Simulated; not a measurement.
# YS, a composed functional: a self-consistent calculation at fixed positions

Program: an electronic-structure code (development build), plane waves with its own PAW datasets. The cell matches entry 1539528 of the Crystallography Open Database, at 0.973 times its volume per atom.

## Input

Lengths are in Å, energies in eV and positions fractional. Keys for the starting density, mixing and convergence are left out.

```yaml
crystal:
  lattice:
    - [0.0, 2.718911, 2.718911]
    - [2.718911, 0.0, 2.718911]
    - [2.718911, 2.718911, 0.0]
  atoms:
    - { symbol: "Y", position: [0.5, 0.5, 0.5] }
    - { symbol: S, position: [0.0, 0.0, 0.0] }
kpoints:
  mp_grid: { grid: [6, 6, 6], shift: [0.0, 0.0, 0.0] }
magnetization:
  spin_polarized: false
scf:
  occupations: { method: gaussian, width: 0.1852 }
  lower_state_search: "off"
hamiltonian:
  pseudopotentials: { kind: paw }
  xc:
    exchange: { pbe: { weight: 1.0, kappa: 0.905, mu: 0.1203 } }
    correlation: lyp
basis:
  ecutwfc: 420
```

## Result

- Free energy: -4672.0126 eV per cell, -2336.0063 eV per atom (its zero depends on the PAW datasets)
- Energy extrapolated to zero smearing: -4672.0093 eV per cell
- Valence electrons: 17
- k-points at the start of the run: 16
- Spin: not polarised

Electrons near each atom are the smooth valence density's integral over a sphere (radii in Å: Y 1.40, S 1.32). The spheres may overlap, only waves up to 11 Å⁻¹ are summed, and the values aren't ionic charges.

| Atom | Electrons |
|---|---|
| Y 1 | 9.04 |
| S 2 | 5.57 |

Long-wave Fourier components of the smooth valence density, as its integral over the cell times exp(-iG·r), in electrons:

| h k l | d, Å | Re | Im |
|---|---|---|---|
| 0 0 1 | 3.139 | -2.67 | 0.00 |
| 0 1 0 | 3.139 | -2.67 | 0.00 |
| 1 0 0 | 3.139 | -2.67 | 0.00 |
| 1 1 1 | 3.139 | -2.67 | 0.00 |
| 0 1 1 | 2.719 | 6.87 | 0.00 |
| 1 0 1 | 2.719 | 6.87 | 0.00 |
| 1 1 0 | 2.719 | 6.87 | 0.00 |
| 0 1 -1 | 1.923 | 3.26 | 0.00 |
| 1 0 -1 | 1.923 | 3.26 | 0.00 |
| 1 1 2 | 1.923 | 3.26 | 0.00 |
| 1 2 1 | 1.923 | 3.26 | 0.00 |
| 1 -1 0 | 1.923 | 3.26 | 0.00 |
| 2 1 1 | 1.923 | 3.26 | 0.00 |
| 0 1 2 | 1.640 | -1.58 | 0.00 |

This state isn't known to be the ground state.
